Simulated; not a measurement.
# Dy4Si8Pd4, r2SCAN: a self-consistent calculation at fixed positions

Program: an electronic-structure code (development build), plane waves with its own PAW datasets. The cell is a known structure type with other elements put in, at an estimated volume. It was generated, and needn't be a real material.

## Input

Lengths are in Å, energies in eV and positions fractional. Keys for the starting density, mixing and convergence are left out.

```yaml
crystal:
  lattice:
    - [0.0, 8.82224756, 0.0]
    - [4.15848396, 0.0, 0.0]
    - [2.07924198, 4.41112328, -7.83497536]
  atoms:
    - { symbol: Dy, position: [0.70813, 0.20813, 0.58374] }
    - { symbol: Dy, position: [0.29187, 0.79187, 0.41626] }
    - { symbol: Dy, position: [0.28309, 0.0, 0.0] }
    - { symbol: Dy, position: [0.71691, 0.0, 0.0] }
    - { symbol: Si, position: [0.91432, 0.41432, 0.17136] }
    - { symbol: Si, position: [0.08568, 0.58568, 0.82864] }
    - { symbol: Si, position: [0.57863, 0.57863, 0.84274] }
    - { symbol: Si, position: [0.42137, 0.42137, 0.15726] }
    - { symbol: Si, position: [0.34978, 0.19068, 0.61864] }
    - { symbol: Si, position: [0.03158, 0.19068, 0.61864] }
    - { symbol: Si, position: [0.65022, 0.80932, 0.38136] }
    - { symbol: Si, position: [0.96842, 0.80932, 0.38136] }
    - { symbol: Pd, position: [0.5818, 0.3466, 0.3068] }
    - { symbol: Pd, position: [0.1114, 0.3466, 0.3068] }
    - { symbol: Pd, position: [0.4182, 0.6534, 0.6932] }
    - { symbol: Pd, position: [0.8886, 0.6534, 0.6932] }
kpoints:
  mp_grid: { grid: [3, 5, 3], shift: [0.0, 0.5, 0.0] }
magnetization:
  spin_polarized: false
scf:
  occupations: { method: fermi_dirac }
  lower_state_search: standard
hamiltonian:
  pseudopotentials: { kind: paw }
  xc: r2scan
basis:
  ecutwfc: 500
```

## Result

- Free energy: -75520.7751 eV per cell, -4720.0484 eV per atom (its zero depends on the PAW datasets)
- Energy extrapolated to zero smearing: -75520.1686 eV per cell
- Valence electrons: 184
- k-points at the start of the run: 16
- Spin: not polarised

Electrons near each atom are the smooth valence density's integral over a sphere (radii in Å: Dy 1.40, Si 1.40, Pd 1.40). The spheres may overlap, only waves up to 11 Å⁻¹ are summed, and the values aren't ionic charges.

| Atom | Electrons |
|---|---|
| Dy 1 | 17.99 |
| Dy 2 | 17.99 |
| Dy 3 | 17.78 |
| Dy 4 | 17.78 |
| Si 5 | 3.10 |
| Si 6 | 3.10 |
| Si 7 | 3.68 |
| Si 8 | 3.68 |
| Si 9 | 3.58 |
| Si 10 | 3.58 |
| Si 11 | 3.58 |
| Si 12 | 3.58 |
| Pd 13 | 17.78 |
| Pd 14 | 17.78 |
| Pd 15 | 17.78 |
| Pd 16 | 17.78 |

Long-wave Fourier components of the smooth valence density, as its integral over the cell times exp(-iG·r), in electrons:

| h k l | d, Å | Re | Im |
|---|---|---|---|
| 0 0 1 | 7.835 | -21.5 | 0.00 |
| 1 0 1 | 7.688 | -18.3 | 0.00 |
| 1 0 0 | 7.688 | -18.3 | 0.00 |
| 1 0 2 | 4.495 | 16.3 | 0.00 |
| 1 0 -1 | 4.495 | 16.3 | 0.00 |
| 2 0 1 | 4.411 | -49.1 | 0.00 |
| 0 1 0 | 4.019 | 1.92 | 0.00 |
| 0 1 1 | 4.019 | 1.92 | 0.00 |
| 0 0 2 | 3.917 | -0.45 | 0.00 |
| 2 0 2 | 3.844 | -27.4 | 0.00 |
| 2 0 0 | 3.844 | -27.4 | 0.00 |
| 1 1 1 | 3.762 | -26.1 | 0.00 |
| 1 -1 0 | 3.762 | -26.1 | 0.00 |
| 1 1 0 | 3.391 | 14.3 | 0.00 |

This state isn't known to be the ground state.
